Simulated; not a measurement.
# F6CrHg, r2SCAN: a self-consistent calculation at fixed positions

Program: an electronic-structure code (development build), plane waves with its own PAW datasets. The cell is a slab in vacuum. It was generated, and needn't be a real material.

## Input

Lengths are in Å, energies in eV and positions fractional. Keys for the starting density, mixing and convergence are left out.

```yaml
crystal:
  lattice:
    - [7.280121, 0.0, 0.0]
    - [0.149911, -5.107442, 0.0]
    - [0.0, 0.0, 10.771861]
  atoms:
    - { symbol: F, position: [0.695901, 0.798011, 0.060397] }
    - { symbol: F, position: [0.39355, 0.711689, 0.227837] }
    - { symbol: F, position: [0.542785, 0.258287, 0.165649] }
    - { symbol: F, position: [0.158711, 0.051747, 0.027822] }
    - { symbol: F, position: [0.003626, 0.596776, 0.099935] }
    - { symbol: F, position: [0.88153, 0.068107, 0.189251] }
    - { symbol: Cr, position: [0.930651, 0.970507, 0.034652] }
    - { symbol: Hg, position: [0.437284, 0.968558, 0.050678] }
kpoints:
  mp_grid: { grid: [3, 4, 1], shift: [0.5, 0.0, 0.0] }
magnetization:
  spin_polarized: false
scf:
  occupations: { method: cold, width: 0.0184 }
  lower_state_search: "off"
hamiltonian:
  pseudopotentials: { kind: paw }
  xc: r2scan
basis:
  ecutwfc: 500
```

## Result

- Free energy: -22059.4237 eV per cell, -2757.4280 eV per atom (its zero depends on the PAW datasets)
- Energy extrapolated to zero smearing: -22059.4244 eV per cell
- Valence electrons: 76
- k-points at the start of the run: 7
- Spin: not polarised

Electrons near each atom are the smooth valence density's integral over a sphere (radii in Å: F 0.96, Cr 1.40, Hg 1.40). The spheres may overlap, only waves up to 11 Å⁻¹ are summed, and the values aren't ionic charges.

| Atom | Electrons |
|---|---|
| F 1 | 6.70 |
| F 2 | 6.52 |
| F 3 | 6.60 |
| F 4 | 6.79 |
| F 5 | 6.58 |
| F 6 | 6.62 |
| Cr 7 | 14.06 |
| Hg 8 | 18.54 |

Long-wave Fourier components of the smooth valence density, as its integral over the cell times exp(-iG·r), in electrons:

| h k l | d, Å | Re | Im |
|---|---|---|---|
| 0 0 1 | 10.772 | 56.5 | -36.4 |
| 1 0 0 | 7.277 | -4.17 | 1.07 |
| 1 0 1 | 6.030 | 2.03 | 6.05 |
| 1 0 -1 | 6.030 | -1.69 | -4.26 |
| 0 0 2 | 5.386 | 22.6 | -40.1 |
| 0 1 0 | 5.107 | 33.9 | 10.4 |
| 0 1 1 | 4.615 | 34.3 | -1.13 |
| 0 1 -1 | 4.615 | 26.8 | 17.6 |
| 1 0 2 | 4.329 | 9.35 | 0.62 |
| 1 0 -2 | 4.329 | 1.61 | -3.35 |
| 1 1 0 | 4.239 | -0.95 | -0.69 |
| 1 -1 0 | 4.124 | -1.54 | 1.31 |
| 1 1 1 | 3.945 | -4.91 | -6.74 |
| 1 1 -1 | 3.945 | -10.7 | 3.21 |

This state isn't known to be the ground state.
